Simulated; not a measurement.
# Sn4Sb4, r2SCAN: a self-consistent calculation at fixed positions

Program: an electronic-structure code (development build), plane waves with its own PAW datasets. The cell is disordered. It was generated, and needn't be a real material.

## Input

Lengths are in Å, energies in eV and positions fractional. Keys for the starting density, mixing and convergence are left out.

```yaml
crystal:
  lattice:
    - [6.899585, 0.748491, 0.918057]
    - [-0.329722, 6.105062, 0.903317]
    - [0.030096, 0.198228, 6.103429]
  atoms:
    - { symbol: Sn, position: [0.179541, 0.587448, 0.817776] }
    - { symbol: Sn, position: [0.953993, 0.516491, 0.359709] }
    - { symbol: Sn, position: [0.739362, 0.415762, 0.949172] }
    - { symbol: Sn, position: [0.528408, 0.979406, 0.8221] }
    - { symbol: Sb, position: [0.498233, 0.652549, 0.377289] }
    - { symbol: Sb, position: [0.82079, 0.027192, 0.359563] }
    - { symbol: Sb, position: [0.342568, 0.226074, 0.231663] }
    - { symbol: Sb, position: [0.081937, 0.110771, 0.730123] }
kpoints:
  mp_grid: { grid: [3, 3, 3], shift: [0.0, 0.0, 0.5] }
magnetization:
  spin_polarized: false
scf:
  occupations: { method: fermi_dirac }
  lower_state_search: "off"
hamiltonian:
  pseudopotentials: { kind: paw }
  xc: r2scan
basis:
  ecutwfc: 500
```

## Result

- Free energy: -50148.4348 eV per cell, -6268.5544 eV per atom (its zero depends on the PAW datasets)
- Energy extrapolated to zero smearing: -50148.3518 eV per cell
- Valence electrons: 116
- k-points at the start of the run: 14
- Spin: not polarised

Electrons near each atom are the smooth valence density's integral over a sphere (radii in Å: Sn 1.40, Sb 1.40). The spheres may overlap, only waves up to 11 Å⁻¹ are summed, and the values aren't ionic charges.

| Atom | Electrons |
|---|---|
| Sn 1 | 12.05 |
| Sn 2 | 12.08 |
| Sn 3 | 12.06 |
| Sn 4 | 12.00 |
| Sb 5 | 12.91 |
| Sb 6 | 12.94 |
| Sb 7 | 12.92 |
| Sb 8 | 12.95 |

Long-wave Fourier components of the smooth valence density, as the integral over the cell of the density times exp(-iG·r), in electrons:

| h k l | d, Å | Re | Im |
|---|---|---|---|
| 1 0 0 | 6.924 | 0.86 | 1.06 |
| 0 1 0 | 6.075 | -3.44 | -9.61 |
| 0 0 1 | 5.959 | -3.63 | -2.80 |
| 1 0 1 | 4.835 | 3.47 | 5.30 |
| 1 1 0 | 4.681 | -7.07 | -5.67 |
| 0 1 1 | 4.669 | -7.27 | 0.59 |
| 1 -1 0 | 4.460 | -4.04 | 10.3 |
| 1 0 -1 | 4.254 | -16.3 | -8.76 |
| 1 1 1 | 4.146 | 4.53 | 5.87 |
| 0 1 -1 | 3.933 | -1.71 | -16.9 |
| 1 -1 -1 | 3.644 | -9.36 | -2.07 |
| 1 -1 1 | 3.501 | -14.0 | -28.3 |
| 2 0 0 | 3.462 | 6.16 | 2.05 |
| 1 1 -1 | 3.344 | -8.41 | -4.93 |

This state isn't known to be the ground state.
